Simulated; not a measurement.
# Sb2Cd2Br2S4, a composed functional: a self-consistent calculation at fixed positions

Program: an electronic-structure code (development build), plane waves with its own PAW datasets. The cell is strained, with displaced atoms. It was generated, and needn't be a real material.

## Input

Lengths are in Å, energies in eV and positions fractional. Keys for the starting density, mixing and convergence are left out.

```yaml
crystal:
  lattice:
    - [-0.194925, 4.114181, 0.00513]
    - [6.403263, -2.377867, -0.048432]
    - [0.250914, -0.021885, -9.472412]
  atoms:
    - { symbol: Sb, position: [0.266984, 0.566518, 0.307053] }
    - { symbol: Sb, position: [0.67653, 0.401058, 0.680194] }
    - { symbol: Cd, position: [0.939136, 0.998039, 0.025977] }
    - { symbol: Cd, position: [0.958604, 0.991838, 0.486996] }
    - { symbol: Br, position: [0.363197, 0.747233, 0.921344] }
    - { symbol: Br, position: [0.563108, 0.254304, 0.067987] }
    - { symbol: S, position: [0.274506, 0.720901, 0.565537] }
    - { symbol: S, position: [0.751787, 0.33042, 0.458475] }
    - { symbol: S, position: [0.979804, 0.852025, 0.281129] }
    - { symbol: S, position: [0.143822, 0.220392, 0.707603] }
kpoints:
  mp_grid: { grid: [5, 3, 2], shift: [0.0, 0.0, 0.5] }
magnetization:
  spin_polarized: false
scf:
  occupations: { method: fermi_dirac }
  lower_state_search: "off"
hamiltonian:
  pseudopotentials: { kind: paw }
  xc: { exchange: { pbe: 0.66, b88: 0.34 }, correlation: lyp }
basis:
  ecutwfc: 420
```

## Result

- Free energy: -38681.9034 eV per cell, -3868.1903 eV per atom (its zero depends on the PAW datasets)
- Energy extrapolated to zero smearing: -38681.8967 eV per cell
- Valence electrons: 108
- k-points at the start of the run: 15
- Spin: not polarised

Electrons near each atom are the smooth valence density's integral over a sphere (radii in Å: Sb 1.40, Cd 1.40, Br 1.40, S 1.32). The spheres may overlap, only waves up to 11 Å⁻¹ are summed, and the values aren't ionic charges.

| Atom | Electrons |
|---|---|
| Sb 1 | 12.89 |
| Sb 2 | 13.56 |
| Cd 3 | 18.71 |
| Cd 4 | 18.88 |
| Br 5 | 6.09 |
| Br 6 | 6.14 |
| S 7 | 5.29 |
| S 8 | 5.59 |
| S 9 | 5.49 |
| S 10 | 5.72 |

Long-wave Fourier components of the smooth valence density, as the integral over the cell of the density times exp(-iG·r), in electrons:

| h k l | d, Å | Re | Im |
|---|---|---|---|
| 0 0 1 | 9.470 | -12.5 | -3.92 |
| 0 1 0 | 6.280 | 14.0 | -1.40 |
| 0 1 1 | 5.317 | 21.4 | -3.83 |
| 0 1 -1 | 5.155 | -1.69 | 5.06 |
| 0 0 2 | 4.735 | 21.0 | -5.11 |
| 1 -1 0 | 4.014 | 19.3 | 5.75 |
| 0 1 2 | 3.843 | 24.9 | -0.71 |
| 1 0 0 | 3.789 | 22.0 | 4.75 |
| 0 1 -2 | 3.721 | 49.5 | 3.32 |
| 1 -1 -1 | 3.712 | -9.75 | 5.49 |
| 1 -1 1 | 3.680 | 13.4 | -0.06 |
| 1 0 1 | 3.528 | -13.5 | -6.97 |
| 1 0 -1 | 3.507 | 4.48 | 8.09 |
| 0 0 3 | 3.157 | 17.5 | -6.76 |

This state isn't known to be the ground state.
